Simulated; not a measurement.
# PtCs2Al6, PBE: a self-consistent calculation at fixed positions

Program: an electronic-structure code (development build), plane waves with its own PAW datasets. The cell is a slab in vacuum. It was generated, and needn't be a real material.

## Input

Lengths are in Å, energies in eV and positions fractional. Keys for the starting density, mixing and convergence are left out.

```yaml
crystal:
  lattice:
    - [6.434941, 0.0, 0.0]
    - [3.264952, 5.532379, 0.0]
    - [0.0, 0.0, 16.408802]
  atoms:
    - { symbol: Pt, position: [0.28262, 0.27971, 0.280266] }
    - { symbol: Cs, position: [0.313604, 0.261684, 0.048066] }
    - { symbol: Cs, position: [0.958039, 0.98192, 0.208529] }
    - { symbol: Al, position: [0.260431, 0.804843, 0.033572] }
    - { symbol: Al, position: [0.459265, 0.43321, 0.203935] }
    - { symbol: Al, position: [0.943589, 0.485744, 0.202232] }
    - { symbol: Al, position: [0.808562, 0.808141, 0.04254] }
    - { symbol: Al, position: [0.810171, 0.282731, 0.040907] }
    - { symbol: Al, position: [0.477412, 0.955981, 0.196755] }
kpoints:
  mp_grid: { grid: [3, 3, 1], shift: [0.5, 0.0, 0.0] }
magnetization:
  spin_polarized: false
scf:
  occupations: { method: fermi_dirac }
  lower_state_search: "off"
hamiltonian:
  pseudopotentials: { kind: paw }
  xc: pbe
basis:
  ecutwfc: 420
```

## Result

- Free energy: -27081.4254 eV per cell, -3009.0473 eV per atom (its zero depends on the PAW datasets)
- Energy extrapolated to zero smearing: -27081.3076 eV per cell
- Valence electrons: 54
- k-points at the start of the run: 5
- Spin: not polarised

Electrons near each atom are the smooth valence density's integral over a sphere (radii in Å: Pt 1.40, Cs 1.40, Al 1.40). The spheres may overlap, only waves up to 11 Å⁻¹ are summed, and the values aren't ionic charges.

| Atom | Electrons |
|---|---|
| Pt 1 | 17.23 |
| Cs 2 | 6.82 |
| Cs 3 | 6.80 |
| Al 4 | 1.77 |
| Al 5 | 2.22 |
| Al 6 | 2.14 |
| Al 7 | 1.79 |
| Al 8 | 1.77 |
| Al 9 | 2.21 |

Long-wave Fourier components of the smooth valence density, as its integral over the cell times exp(-iG·r), in electrons:

| h k l | d, Å | Re | Im |
|---|---|---|---|
| 0 0 1 | 16.409 | 17.9 | -38.4 |
| 0 0 2 | 8.204 | -15.4 | -9.57 |
| 1 1 0 | 5.583 | -14.1 | 10.1 |
| 1 0 0 | 5.542 | -0.22 | -17.6 |
| 0 1 0 | 5.532 | 1.97 | -19.3 |
| 0 0 3 | 5.470 | 7.27 | 11.9 |
| 1 1 1 | 5.286 | 8.30 | 12.8 |
| 1 1 -1 | 5.286 | -8.12 | -9.86 |
| 1 0 1 | 5.250 | -13.9 | -1.14 |
| 1 0 -1 | 5.250 | 14.7 | -0.20 |
| 0 1 1 | 5.242 | -13.7 | -2.76 |
| 0 1 -1 | 5.242 | 17.8 | 0.14 |
| 1 1 2 | 4.616 | 6.75 | -9.29 |
| 1 1 -2 | 4.616 | 6.58 | -0.68 |

This state isn't known to be the ground state.
